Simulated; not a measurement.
# Tb4Tl2, a composed functional: a self-consistent calculation at fixed positions

Program: an electronic-structure code (development build), plane waves with its own PAW datasets. The cell matches entry 1527905 of the Crystallography Open Database, at 0.971 times its volume per atom.

## Input

Lengths are in Å, energies in eV and positions fractional. Keys for the starting density, mixing and convergence are left out.

```yaml
crystal:
  lattice:
    - [5.31325668, 0.0, 0.0]
    - [-2.65662834, 4.60141893, 0.0]
    - [0.0, 0.0, 6.629439]
  atoms:
    - { symbol: Tb, position: [0.0, 0.0, 0.0] }
    - { symbol: Tb, position: [0.0, 0.0, 0.5] }
    - { symbol: Tl, position: [0.3333, 0.6667, 0.25] }
    - { symbol: Tl, position: [0.6666, 0.3333, 0.75] }
    - { symbol: Tb, position: [0.3333, 0.6667, 0.75] }
    - { symbol: Tb, position: [0.6666, 0.3333, 0.25] }
kpoints:
  mp_grid: { grid: [4, 4, 3], shift: [0.0, 0.0, 0.5] }
magnetization:
  spin_polarized: false
scf:
  occupations: { method: fermi_dirac }
  lower_state_search: "off"
hamiltonian:
  pseudopotentials: { kind: paw }
  xc:
    exchange: { pbe: { weight: 1.0, kappa: 0.927, mu: 0.2687 } }
    correlation: pbe
basis:
  ecutwfc: 420
```

## Result

- Free energy: -63065.7770 eV per cell, -10510.9628 eV per atom (its zero depends on the PAW datasets)
- Energy extrapolated to zero smearing: -63064.2708 eV per cell
- Valence electrons: 102
- k-points at the start of the run: 14
- Spin: not polarised

Electrons near each atom are the smooth valence density's integral over a sphere (radii in Å: Tb 1.40, Tl 1.40). The spheres may overlap, only waves up to 11 Å⁻¹ are summed, and the values aren't ionic charges.

| Atom | Electrons |
|---|---|
| Tb 1 | 16.92 |
| Tb 2 | 16.92 |
| Tl 3 | 11.50 |
| Tl 4 | 11.50 |
| Tb 5 | 16.94 |
| Tb 6 | 16.94 |

Long-wave Fourier components of the smooth valence density, as its integral over the cell times exp(-iG·r), in electrons:

| h k l | d, Å | Re | Im |
|---|---|---|---|
| 0 1 0 | 4.601 | 5.16 | 0.00 |
| 1 0 0 | 4.601 | 5.15 | -0.01 |
| 1 -1 0 | 4.601 | 5.15 | -0.01 |
| 0 1 1 | 3.780 | -8.55 | 0.00 |
| 0 1 -1 | 3.780 | 8.55 | 0.00 |
| 1 0 1 | 3.780 | 8.55 | 0.00 |
| 1 0 -1 | 3.780 | -8.55 | 0.00 |
| 1 -1 1 | 3.780 | -8.55 | 0.00 |
| 1 -1 -1 | 3.780 | 8.55 | 0.00 |
| 0 0 2 | 3.315 | -15.5 | 0.00 |
| 0 1 2 | 2.689 | 38.0 | 0.00 |
| 0 1 -2 | 2.689 | 38.0 | 0.00 |
| 1 0 2 | 2.689 | 38.0 | 0.01 |
| 1 0 -2 | 2.689 | 38.0 | 0.01 |

This state isn't known to be the ground state.
